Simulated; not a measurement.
# O3Sr2Se, r2SCAN: a self-consistent calculation at fixed positions

Program: an electronic-structure code (development build), plane waves with its own PAW datasets. The cell is disordered. It was generated, and needn't be a real material.

## Input

Lengths are in Å, energies in eV and positions fractional. Keys for the starting density, mixing and convergence are left out.

```yaml
crystal:
  lattice:
    - [5.000393, 0.505549, -0.231471]
    - [-0.299967, 4.591604, -0.185721]
    - [-0.279164, 0.133608, 4.867321]
  atoms:
    - { symbol: O, position: [0.991562, 0.340984, 0.12477] }
    - { symbol: Sr, position: [0.708581, 0.899026, 0.434675] }
    - { symbol: Sr, position: [0.182244, 0.83124, 0.967469] }
    - { symbol: Se, position: [0.113187, 0.347814, 0.562302] }
    - { symbol: O, position: [0.528378, 0.420106, 0.169526] }
    - { symbol: O, position: [0.575887, 0.176707, 0.880881] }
kpoints:
  mp_grid: { grid: [4, 4, 4], shift: [0.0, 0.0, 0.0] }
magnetization:
  spin_polarized: false
scf:
  occupations: { method: fermi_dirac, width: 0.0188 }
  lower_state_search: "off"
hamiltonian:
  pseudopotentials: { kind: paw }
  xc: r2scan
basis:
  ecutwfc: 500
```

## Result

- Free energy: -14291.8610 eV per cell, -2381.9768 eV per atom (its zero depends on the PAW datasets)
- Energy extrapolated to zero smearing: -14291.8609 eV per cell
- Valence electrons: 54
- k-points at the start of the run: 36
- Spin: not polarised

Electrons near each atom are the smooth valence density's integral over a sphere (radii in Å: O 0.95, Sr 1.40, Se 1.40). The spheres may overlap, only waves up to 11 Å⁻¹ are summed, and the values aren't ionic charges.

| Atom | Electrons |
|---|---|
| O 1 | 5.47 |
| Sr 2 | 8.00 |
| Sr 3 | 8.07 |
| Se 4 | 14.96 |
| O 5 | 5.41 |
| O 6 | 5.42 |

Long-wave Fourier components of the smooth valence density, as its integral over the cell times exp(-iG·r), in electrons:

| h k l | d, Å | Re | Im |
|---|---|---|---|
| 1 0 0 | 5.003 | 6.75 | -4.79 |
| 0 0 1 | 4.853 | -1.55 | -1.04 |
| 0 1 0 | 4.602 | -4.37 | -13.2 |
| 1 0 -1 | 3.671 | -12.7 | -2.92 |
| 1 1 0 | 3.450 | -8.00 | 2.17 |
| 0 1 -1 | 3.348 | 0.59 | 0.21 |
| 0 1 1 | 3.330 | 4.62 | 6.72 |
| 1 -1 0 | 3.327 | -2.99 | 10.2 |
| 1 0 1 | 3.321 | -1.44 | 2.12 |
| 1 1 -1 | 2.914 | 19.7 | 4.12 |
| 1 -1 -1 | 2.827 | -7.81 | -12.8 |
| 1 1 1 | 2.720 | 14.2 | -2.96 |
| 1 -1 1 | 2.667 | -6.99 | -20.3 |
| 2 0 0 | 2.501 | 5.31 | -17.9 |

This state isn't known to be the ground state.
